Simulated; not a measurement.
# La2Cu2P2O2, HSE06: a self-consistent calculation at fixed positions

Program: an electronic-structure code (development build), plane waves with its own PAW datasets. The cell is a known structure type with other elements put in, then strained and with its atoms displaced. It was generated, and needn't be a real material.

## Input

Lengths are in Å, energies in eV and positions fractional. Keys for the starting density, mixing and convergence are left out.

```yaml
crystal:
  lattice:
    - [4.074469, -0.005632, -0.020396]
    - [-0.005632, 3.937972, -0.072814]
    - [-0.044361, -0.158371, 8.534899]
  atoms:
    - { symbol: La, position: [0.229555, 0.244016, 0.664285] }
    - { symbol: La, position: [0.724865, 0.674348, 0.32807] }
    - { symbol: Cu, position: [0.724552, 0.267055, 0.997444] }
    - { symbol: Cu, position: [0.270916, 0.742233, 0.990921] }
    - { symbol: P, position: [0.21438, 0.270904, 0.175528] }
    - { symbol: P, position: [0.791068, 0.750416, 0.807088] }
    - { symbol: O, position: [0.768352, 0.260533, 0.480552] }
    - { symbol: O, position: [0.207776, 0.777613, 0.51599] }
kpoints:
  mp_grid: { grid: [3, 3, 1], shift: [0, 0, 0] }
magnetization:
  spin_polarized: false
scf:
  occupations: { method: gaussian, width: 0.0318 }
hamiltonian:
  pseudopotentials: { kind: paw }
  xc: hse06
basis:
  ecutwfc: 420
```

## Result

The hybrid ran on the mesh above. Its free energy and density were then corrected to a 5×5×2 mesh, by adding the change that a PBE run showed between the two meshes.

- Free energy: -28410.8729 eV per cell, -3551.3591 eV per atom (its zero depends on the PAW datasets)
- Valence electrons: 82
- k-points at the start of the run: 5
- Spin: not polarised

Electrons near each atom are the smooth valence density's integral over a sphere (radii in Å: La 1.40, Cu 1.40, P 1.39, O 0.95). The spheres may overlap, only waves up to 11 Å⁻¹ are summed, and the values aren't ionic charges.

| Atom | Electrons |
|---|---|
| La 1 | 8.27 |
| La 2 | 8.32 |
| Cu 3 | 18.50 |
| Cu 4 | 18.50 |
| P 5 | 4.50 |
| P 6 | 4.46 |
| O 7 | 5.71 |
| O 8 | 5.69 |

Long-wave Fourier components of the smooth valence density, as its integral over the cell times exp(-iG·r), in electrons:

| h k l | d, Å | Re | Im |
|---|---|---|---|
| 0 0 1 | 8.530 | 19.0 | 1.18 |
| 0 0 2 | 4.265 | 32.7 | 1.87 |
| 1 0 0 | 4.074 | -1.52 | 0.03 |
| 0 1 0 | 3.936 | -4.85 | -0.63 |
| 1 0 -1 | 3.691 | -12.5 | -1.56 |
| 1 0 1 | 3.662 | 0.57 | 1.18 |
| 0 1 -1 | 3.625 | -4.49 | -2.35 |
| 0 1 1 | 3.525 | 0.21 | 2.93 |
| 1 0 -2 | 2.961 | 6.91 | 0.90 |
| 0 1 -2 | 2.947 | 7.29 | 1.37 |
| 1 0 2 | 2.931 | -12.7 | -1.78 |
| 0 0 3 | 2.843 | 24.2 | 2.84 |
| 0 1 2 | 2.841 | -8.01 | -2.01 |
| 1 -1 0 | 2.835 | -26.1 | -3.51 |

This state isn't known to be the ground state.
